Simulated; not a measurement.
# I2O4Sr2Au2, r2SCAN: a self-consistent calculation at fixed positions

Program: an electronic-structure code (development build), plane waves with its own PAW datasets. The cell is a known structure type with other elements put in, then strained and with its atoms displaced. It was generated, and needn't be a real material.

## Input

Lengths are in Å, energies in eV and positions fractional. Keys for the starting density, mixing and convergence are left out.

```yaml
crystal:
  lattice:
    - [5.555502, -0.21234, 0.124147]
    - [3.02245, -6.428153, -0.016378]
    - [-0.121271, -0.0665, -5.59011]
  atoms:
    - { symbol: I, position: [0.760403, 0.491363, 0.752889] }
    - { symbol: I, position: [0.26291, 0.481628, 0.237928] }
    - { symbol: O, position: [0.241563, 0.019213, 0.009575] }
    - { symbol: O, position: [0.754452, 0.003165, 0.511628] }
    - { symbol: O, position: [0.755378, 0.981488, 0.997416] }
    - { symbol: O, position: [0.241983, 0.023873, 0.479823] }
    - { symbol: Sr, position: [0.386706, 0.216606, 0.759594] }
    - { symbol: Sr, position: [0.586073, 0.81089, 0.246287] }
    - { symbol: Au, position: [0.09377, 0.849279, 0.744678] }
    - { symbol: Au, position: [0.922484, 0.150995, 0.248624] }
kpoints:
  mp_grid: { grid: [4, 3, 3], shift: [0.0, 0.5, 0.0] }
magnetization:
  spin_polarized: false
scf:
  occupations: { method: cold, width: 0.0149 }
  lower_state_search: "off"
hamiltonian:
  pseudopotentials: { kind: paw }
  xc: r2scan
basis:
  ecutwfc: 500
```

## Result

- Free energy: -50765.8404 eV per cell, -5076.5840 eV per atom (its zero depends on the PAW datasets)
- Energy extrapolated to zero smearing: -50765.8404 eV per cell
- Valence electrons: 116
- k-points at the start of the run: 19
- Spin: not polarised

Electrons near each atom are the smooth valence density's integral over a sphere (radii in Å: I 1.40, O 0.95, Sr 1.40, Au 1.40). The spheres may overlap, only waves up to 11 Å⁻¹ are summed, and the values aren't ionic charges.

| Atom | Electrons |
|---|---|
| I 1 | 15.16 |
| I 2 | 15.16 |
| O 3 | 5.63 |
| O 4 | 5.57 |
| O 5 | 5.57 |
| O 6 | 5.63 |
| Sr 7 | 8.22 |
| Sr 8 | 8.30 |
| Au 9 | 17.64 |
| Au 10 | 17.78 |

Long-wave Fourier components of the smooth valence density, as its integral over the cell times exp(-iG·r), in electrons:

| h k l | d, Å | Re | Im |
|---|---|---|---|
| 0 1 0 | 6.306 | 17.1 | -3.91 |
| 0 0 1 | 5.585 | 1.66 | -0.50 |
| 1 1 0 | 5.223 | 15.5 | -1.47 |
| 1 0 0 | 4.932 | 15.8 | -2.31 |
| 0 1 1 | 4.238 | -13.4 | -1.65 |
| 0 1 -1 | 4.126 | 11.0 | 1.62 |
| 1 1 -1 | 3.877 | -5.95 | -0.41 |
| 1 0 -1 | 3.794 | 3.78 | -2.20 |
| 1 1 1 | 3.756 | 3.33 | 1.55 |
| 1 0 1 | 3.607 | -4.99 | 1.03 |
| 1 2 0 | 3.482 | 7.55 | -0.34 |
| 1 -1 0 | 3.230 | 8.56 | 0.41 |
| 0 2 0 | 3.153 | 22.9 | 3.46 |
| 1 2 -1 | 2.963 | 51.4 | -1.28 |

This state isn't known to be the ground state.
